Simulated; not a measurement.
# Cd2P8, r2SCAN: a self-consistent calculation at fixed positions

Program: an electronic-structure code (development build), plane waves with its own PAW datasets. The cell is strained, with displaced atoms. It was generated, and needn't be a real material.

## Input

Lengths are in Å, energies in eV and positions fractional. Keys for the starting density, mixing and convergence are left out.

```yaml
crystal:
  lattice:
    - [5.236693, -0.004046, 0.043123]
    - [-0.003984, 5.219551, 0.025484]
    - [1.31417, 0.036133, 7.451125]
  atoms:
    - { symbol: Cd, position: [0.993345, 0.042241, 0.002667] }
    - { symbol: Cd, position: [0.989832, 0.491562, 0.491186] }
    - { symbol: P, position: [0.252793, 0.306988, 0.746677] }
    - { symbol: P, position: [0.739871, 0.770452, 0.75215] }
    - { symbol: P, position: [0.75421, 0.699671, 0.225376] }
    - { symbol: P, position: [0.258568, 0.195546, 0.261678] }
    - { symbol: P, position: [0.383372, 0.900434, 0.404965] }
    - { symbol: P, position: [0.589458, 0.396677, 0.089977] }
    - { symbol: P, position: [0.610211, 0.111361, 0.593706] }
    - { symbol: P, position: [0.400736, 0.601272, 0.904532] }
kpoints:
  mp_grid: { grid: [4, 4, 3], shift: [0.5, 0.5, 0.5] }
magnetization:
  spin_polarized: false
scf:
  occupations: { method: fermi_dirac }
  lower_state_search: "off"
hamiltonian:
  pseudopotentials: { kind: paw }
  xc: r2scan
basis:
  ecutwfc: 500
```

## Result

- Free energy: -22610.4089 eV per cell, -2261.0409 eV per atom (its zero depends on the PAW datasets)
- Energy extrapolated to zero smearing: -22610.4052 eV per cell
- Valence electrons: 80
- k-points at the start of the run: 24
- Spin: not polarised

Electrons near each atom are the smooth valence density's integral over a sphere (radii in Å: Cd 1.40, P 1.39). The spheres may overlap, only waves up to 11 Å⁻¹ are summed, and the values aren't ionic charges.

| Atom | Electrons |
|---|---|
| Cd 1 | 18.74 |
| Cd 2 | 18.76 |
| P 3 | 4.72 |
| P 4 | 4.71 |
| P 5 | 4.62 |
| P 6 | 4.90 |
| P 7 | 4.76 |
| P 8 | 4.94 |
| P 9 | 4.61 |
| P 10 | 4.99 |

Long-wave Fourier components of the smooth valence density, as its integral over the cell times exp(-iG·r), in electrons:

| h k l | d, Å | Re | Im |
|---|---|---|---|
| 0 0 1 | 7.440 | 0.39 | -1.17 |
| 0 1 0 | 5.219 | -1.37 | -5.41 |
| 1 0 0 | 5.150 | 22.9 | 1.52 |
| 1 0 1 | 4.648 | -0.68 | -0.96 |
| 0 1 1 | 4.293 | 23.6 | -2.82 |
| 0 1 -1 | 4.253 | 24.0 | -2.22 |
| 1 0 -1 | 3.914 | -0.03 | 1.65 |
| 0 0 2 | 3.720 | 24.1 | 0.84 |
| 1 -1 0 | 3.672 | 5.50 | 3.66 |
| 1 1 0 | 3.660 | -5.91 | -5.27 |
| 1 1 1 | 3.477 | 28.4 | -0.83 |
| 1 -1 1 | 3.466 | 28.5 | 5.49 |
| 1 0 2 | 3.315 | 31.6 | 2.75 |
| 1 -1 -1 | 3.143 | 35.9 | 3.78 |

This state isn't known to be the ground state.
